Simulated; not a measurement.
# Ag2O2Ni, PBE +U: a self-consistent calculation at fixed positions

Program: an electronic-structure code (development build), plane waves with its own PAW datasets. The cell is strained, with displaced atoms. It was generated, and needn't be a real material.

## Input

Lengths are in Å, energies in eV and positions fractional. Keys for the starting density, mixing and convergence are left out.

```yaml
crystal:
  lattice:
    - [2.958831, -0.006253, -0.019978]
    - [-1.484831, 2.573827, -0.012674]
    - [-1.536261, 0.787929, 8.10524]
  atoms:
    - { symbol: Ag, position: [0.178199, 0.692463, 0.625899] }
    - { symbol: Ag, position: [0.742779, 0.162575, 0.34792] }
    - { symbol: O, position: [0.395204, 0.603657, 0.117002] }
    - { symbol: O, position: [0.565091, 0.418169, 0.90217] }
    - { symbol: Ni, position: [0.977131, 0.931334, 0.981325], spin: 2.0 }
kpoints:
  mp_grid: { grid: [7, 7, 3], shift: [0.0, 0.0, 0.5] }
magnetization:
  spin_polarized: true
scf:
  occupations: { method: fermi_dirac }
hamiltonian:
  pseudopotentials: { kind: paw }
  xc: pbe
  hubbard: { projectors: atomic, sites: [{ species: Ni, l: d, u_eff: 2.13 }] }
basis:
  ecutwfc: 420
```

## Result

- Free energy: -22149.6993 eV per cell, -4429.9399 eV per atom (its zero depends on the PAW datasets)
- Energy extrapolated to zero smearing: -22149.6651 eV per cell
- Valence electrons: 68
- k-points at the start of the run: 74
- Spin: collinear
- Total spin moment of the cell: about 0.6 μB

Electrons near each atom are the smooth valence density's integral over a sphere (radii in Å: Ag 1.40, O 0.95, Ni 1.38). The spheres may overlap, only waves up to 11 Å⁻¹ are summed, and the values aren't ionic charges. The spin moments are the program's own, from other spheres that don't overlap.

| Atom | Electrons | Spin moment, μB |
|---|---|---|
| Ag 1 | 18.00 | 0.00 |
| Ag 2 | 18.00 | 0.00 |
| O 3 | 5.56 | 0.09 |
| O 4 | 5.90 | 0.03 |
| Ni 5 | 19.46 | 0.45 |

Eigenvalues of the Hubbard occupation matrices (spin up; spin down):

- Ni 5 3d: 0.72 0.88 0.96 0.98 0.99; 0.57 0.61 0.96 0.97 0.99

Long-wave Fourier components of the smooth valence density, as the integral over the cell of the density times exp(-iG·r), in electrons:

| h k l | d, Å | Re | Im |
|---|---|---|---|
| 0 0 1 | 8.101 | 3.17 | -0.43 |
| 0 0 2 | 4.051 | 11.8 | 2.37 |
| 0 0 3 | 2.700 | 27.9 | 9.95 |
| 0 1 0 | 2.561 | 6.62 | 6.55 |
| 1 -1 -1 | 2.556 | 18.0 | -7.79 |
| 1 0 0 | 2.540 | 9.90 | 2.06 |
| 1 0 -1 | 2.515 | -9.27 | -3.30 |
| 1 -1 0 | 2.512 | -5.30 | 1.44 |
| 0 1 1 | 2.506 | -7.21 | -2.50 |
| 0 1 -1 | 2.382 | 17.5 | 9.06 |
| 1 -1 -2 | 2.369 | 13.5 | -11.0 |
| 1 0 1 | 2.341 | 16.1 | 6.65 |
| 1 0 -2 | 2.284 | 31.9 | 1.05 |
| 1 -1 1 | 2.269 | 33.9 | -3.17 |

This state isn't known to be the ground state.
